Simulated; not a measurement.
# Cu6I2Li2Si2, r2SCAN: a self-consistent calculation at fixed positions

Program: an electronic-structure code (development build), plane waves with its own PAW datasets. The cell is a stack of two films. It was generated, and needn't be a real material.

## Input

Lengths are in Å, energies in eV and positions fractional. Keys for the starting density, mixing and convergence are left out.

```yaml
crystal:
  lattice:
    - [4.186514, 0.115152, 0.027026]
    - [1.993533, -3.416317, 0.017514]
    - [0.093404, -0.015967, 13.983295]
  atoms:
    - { symbol: Cu, position: [0.047796, 0.667463, 0.103236] }
    - { symbol: Cu, position: [0.385982, 0.063335, 0.357029] }
    - { symbol: I, position: [0.308656, 0.127812, 0.173362] }
    - { symbol: I, position: [0.747722, 0.366786, 0.412248] }
    - { symbol: Li, position: [0.491657, 0.7497, 0.625744] }
    - { symbol: Li, position: [0.852551, 0.148873, 0.837609] }
    - { symbol: Si, position: [0.22782, 0.460824, 0.725131] }
    - { symbol: Si, position: [0.495988, 0.836132, 0.964758] }
    - { symbol: Cu, position: [0.137824, 0.421529, 0.570071] }
    - { symbol: Cu, position: [0.613512, 0.72075, 0.785883] }
    - { symbol: Cu, position: [0.849749, 0.011992, 0.68213] }
    - { symbol: Cu, position: [0.208193, 0.391073, 0.904056] }
kpoints:
  mp_grid: { grid: [5, 5, 2], shift: [0.0, 0.5, 0.5] }
magnetization:
  spin_polarized: false
scf:
  occupations: { method: fermi_dirac, width: 0.0646 }
  lower_state_search: "off"
hamiltonian:
  pseudopotentials: { kind: paw }
  xc: r2scan
basis:
  ecutwfc: 500
```

## Result

- Free energy: -56528.4788 eV per cell, -4710.7066 eV per atom (its zero depends on the PAW datasets)
- Energy extrapolated to zero smearing: -56528.4549 eV per cell
- Valence electrons: 162
- k-points at the start of the run: 25
- Spin: not polarised

Electrons near each atom are the smooth valence density's integral over a sphere (radii in Å: Cu 1.40, I 1.40, Li 1.40, Si 1.40). The spheres may overlap, only waves up to 11 Å⁻¹ are summed, and the values aren't ionic charges.

| Atom | Electrons |
|---|---|
| Cu 1 | 18.80 |
| Cu 2 | 18.72 |
| I 3 | 15.41 |
| I 4 | 15.24 |
| Li 5 | 3.32 |
| Li 6 | 3.41 |
| Si 7 | 3.93 |
| Si 8 | 3.28 |
| Cu 9 | 18.54 |
| Cu 10 | 18.88 |
| Cu 11 | 19.03 |
| Cu 12 | 18.76 |

Long-wave Fourier components of the smooth valence density, as its integral over the cell times exp(-iG·r), in electrons:

| h k l | d, Å | Re | Im |
|---|---|---|---|
| 0 0 1 | 13.982 | -5.62 | 13.8 |
| 0 0 2 | 6.991 | -12.6 | -1.43 |
| 0 0 3 | 4.661 | -3.27 | -18.6 |
| 1 0 0 | 3.674 | 8.11 | -18.5 |
| 1 0 1 | 3.562 | -16.2 | -8.68 |
| 1 0 -1 | 3.544 | 27.6 | -22.3 |
| 1 1 0 | 3.496 | -44.1 | 9.61 |
| 0 0 4 | 3.496 | -45.9 | 3.85 |
| 0 1 0 | 3.470 | -5.67 | -10.9 |
| 1 1 1 | 3.401 | -15.6 | 21.2 |
| 1 1 -1 | 3.381 | -1.02 | 6.07 |
| 0 1 1 | 3.370 | -21.0 | 8.03 |
| 0 1 -1 | 3.365 | 5.01 | 29.7 |
| 1 0 2 | 3.266 | 13.9 | -52.4 |

This state isn't known to be the ground state.
